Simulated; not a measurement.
# Tb4Sn2S10, a composed functional +U: a self-consistent calculation at fixed positions

Program: an electronic-structure code (development build), plane waves with its own PAW datasets. The cell is a slab in vacuum. It was generated, and needn't be a real material.

## Input

Lengths are in Å, energies in eV and positions fractional. Keys for the starting density, mixing and convergence are left out.

```yaml
crystal:
  lattice:
    - [11.287813, 0.0, 0.0]
    - [0.043359, -7.755798, 0.0]
    - [0.0, 0.0, 15.788529]
  symmetry: { detect: false, time_reversal: true }
  atoms:
    - { symbol: Tb, position: [0.190865, 0.464889, 0.053892] }
    - { symbol: Tb, position: [0.836121, 0.536463, 0.072392] }
    - { symbol: Tb, position: [0.329337, 0.973588, 0.061458] }
    - { symbol: Tb, position: [0.67575, 0.041467, 0.056616] }
    - { symbol: Sn, position: [0.97722, 0.995296, 0.184387] }
    - { symbol: Sn, position: [0.508492, 0.479708, 0.168961] }
    - { symbol: S, position: [0.096711, 0.825044, 0.048046] }
    - { symbol: S, position: [0.908637, 0.172706, 0.059937] }
    - { symbol: S, position: [0.407303, 0.330034, 0.067664] }
    - { symbol: S, position: [0.600852, 0.666639, 0.050313] }
    - { symbol: S, position: [0.188086, 0.194468, 0.181663] }
    - { symbol: S, position: [0.805299, 0.834044, 0.182863] }
    - { symbol: S, position: [0.287284, 0.676772, 0.177803] }
    - { symbol: S, position: [0.686684, 0.334762, 0.184263] }
    - { symbol: S, position: [0.999495, 0.495593, 0.188293] }
    - { symbol: S, position: [0.509268, 0.000524, 0.197194] }
kpoints:
  mp_grid: { grid: [2, 3, 1], shift: [0.0, 0.5, 0.0] }
magnetization:
  spin_polarized: false
scf:
  occupations: { method: fermi_dirac }
hamiltonian:
  pseudopotentials: { kind: paw }
  xc: { exchange: r2scan, correlation: pbe }
  hubbard:
    projectors: all-electron-ortho-atomic
    sites: [{ species: Tb, l: f, u_eff: 2.86 }]
basis:
  ecutwfc: 500
```

## Result

- Free energy: -60945.1439 eV per cell, -3809.0715 eV per atom (its zero depends on the PAW datasets)
- Energy extrapolated to zero smearing: -60944.9364 eV per cell
- Valence electrons: 164
- k-points at the start of the run: 4
- Spin: not polarised

Electrons near each atom are the smooth valence density's integral over a sphere (radii in Å: Tb 1.40, Sn 1.40, S 1.32). The spheres may overlap, only waves up to 11 Å⁻¹ are summed, and the values aren't ionic charges.

| Atom | Electrons |
|---|---|
| Tb 1 | 16.62 |
| Tb 2 | 16.63 |
| Tb 3 | 16.55 |
| Tb 4 | 16.56 |
| Sn 5 | 12.09 |
| Sn 6 | 12.25 |
| S 7 | 5.22 |
| S 8 | 5.33 |
| S 9 | 5.51 |
| S 10 | 5.29 |
| S 11 | 5.10 |
| S 12 | 5.34 |
| S 13 | 5.10 |
| S 14 | 5.34 |
| S 15 | 5.18 |
| S 16 | 5.10 |

Eigenvalues of the Hubbard occupation matrices (for one spin):

- Tb 1 4f: 0.03 0.04 0.07 1.00 1.00 1.00 1.00
- Tb 2 4f: 0.01 0.03 0.08 1.00 1.00 1.00 1.00
- Tb 3 4f: 0.02 0.03 0.09 1.00 1.00 1.00 1.00
- Tb 4 4f: 0.03 0.04 0.08 1.00 1.00 1.00 1.00

Long-wave Fourier components of the smooth valence density, as the integral over the cell of the density times exp(-iG·r), in electrons:

| h k l | d, Å | Re | Im |
|---|---|---|---|
| 0 0 1 | 15.789 | 116 | -93.0 |
| 1 0 0 | 11.288 | -0.26 | 1.74 |
| 1 0 1 | 9.182 | 1.83 | -1.21 |
| 1 0 -1 | 9.182 | -4.59 | 0.29 |
| 0 0 2 | 7.894 | 27.8 | -106 |
| 0 1 0 | 7.756 | -0.79 | -2.90 |
| 0 1 1 | 6.961 | -3.69 | -0.96 |
| 0 1 -1 | 6.961 | 0.86 | -2.47 |
| 1 0 2 | 6.469 | -0.13 | -3.32 |
| 1 0 -2 | 6.469 | -5.05 | -5.11 |
| 1 1 0 | 6.409 | -4.63 | 6.17 |
| 1 -1 0 | 6.376 | -3.77 | -0.47 |
| 1 1 1 | 5.938 | -7.50 | -0.80 |
| 1 1 -1 | 5.938 | -13.5 | 9.25 |

This state isn't known to be the ground state. Spin polarisation was switched off, and a magnetic state may lie much lower.
